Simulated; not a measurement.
# Pt3Y, r2SCAN: a self-consistent calculation at fixed positions

Program: an electronic-structure code (development build), plane waves with its own PAW datasets. The cell is a known structure type with other elements put in, then strained and with its atoms displaced. It was generated, and needn't be a real material.

## Input

Lengths are in Å, energies in eV and positions fractional. Keys for the starting density, mixing and convergence are left out.

```yaml
crystal:
  lattice:
    - [4.172211, -0.012147, -0.022172]
    - [-0.012147, 4.152165, 0.006152]
    - [-0.022172, 0.006152, 4.057331]
  atoms:
    - { symbol: Pt, position: [0.988336, 0.501401, 0.492854] }
    - { symbol: Pt, position: [0.49711, 0.97655, 0.472336] }
    - { symbol: Pt, position: [0.481855, 0.500722, 0.995884] }
    - { symbol: "Y", position: [0.007143, 0.985437, 0.006013] }
kpoints:
  mp_grid: { grid: [4, 4, 5], shift: [0.5, 0.5, 0.5] }
magnetization:
  spin_polarized: false
scf:
  occupations: { method: fermi_dirac, width: 0.14 }
  lower_state_search: "off"
hamiltonian:
  pseudopotentials: { kind: paw }
  xc: r2scan
basis:
  ecutwfc: 500
```

## Result

- Free energy: -41474.2720 eV per cell, -10368.5680 eV per atom (its zero depends on the PAW datasets)
- Energy extrapolated to zero smearing: -41474.1946 eV per cell
- Valence electrons: 65
- k-points at the start of the run: 40
- Spin: not polarised

Electrons near each atom are the smooth valence density's integral over a sphere (radii in Å: Pt 1.40, Y 1.40). The spheres may overlap, only waves up to 11 Å⁻¹ are summed, and the values aren't ionic charges.

| Atom | Electrons |
|---|---|
| Pt 1 | 17.03 |
| Pt 2 | 17.04 |
| Pt 3 | 17.02 |
| Y 4 | 9.09 |

Long-wave Fourier components of the smooth valence density, as its integral over the cell times exp(-iG·r), in electrons:

| h k l | d, Å | Re | Im |
|---|---|---|---|
| 1 0 0 | 4.172 | -6.53 | -1.15 |
| 0 1 0 | 4.152 | -6.74 | 2.86 |
| 0 0 1 | 4.057 | -6.31 | -2.89 |
| 1 -1 0 | 2.952 | -5.59 | 1.05 |
| 1 1 0 | 2.934 | -5.47 | -1.03 |
| 1 0 -1 | 2.924 | -5.62 | -2.93 |
| 0 1 1 | 2.906 | -4.98 | -2.92 |
| 0 1 -1 | 2.898 | -5.55 | 0.71 |
| 1 0 1 | 2.893 | -5.53 | -1.13 |
| 1 -1 -1 | 2.398 | 28.7 | -1.80 |
| 1 1 -1 | 2.384 | 28.9 | 1.11 |
| 1 -1 1 | 2.376 | 28.6 | 1.99 |
| 1 1 1 | 2.372 | 28.1 | 4.83 |
| 2 0 0 | 2.086 | 23.3 | 2.54 |

This state isn't known to be the ground state.
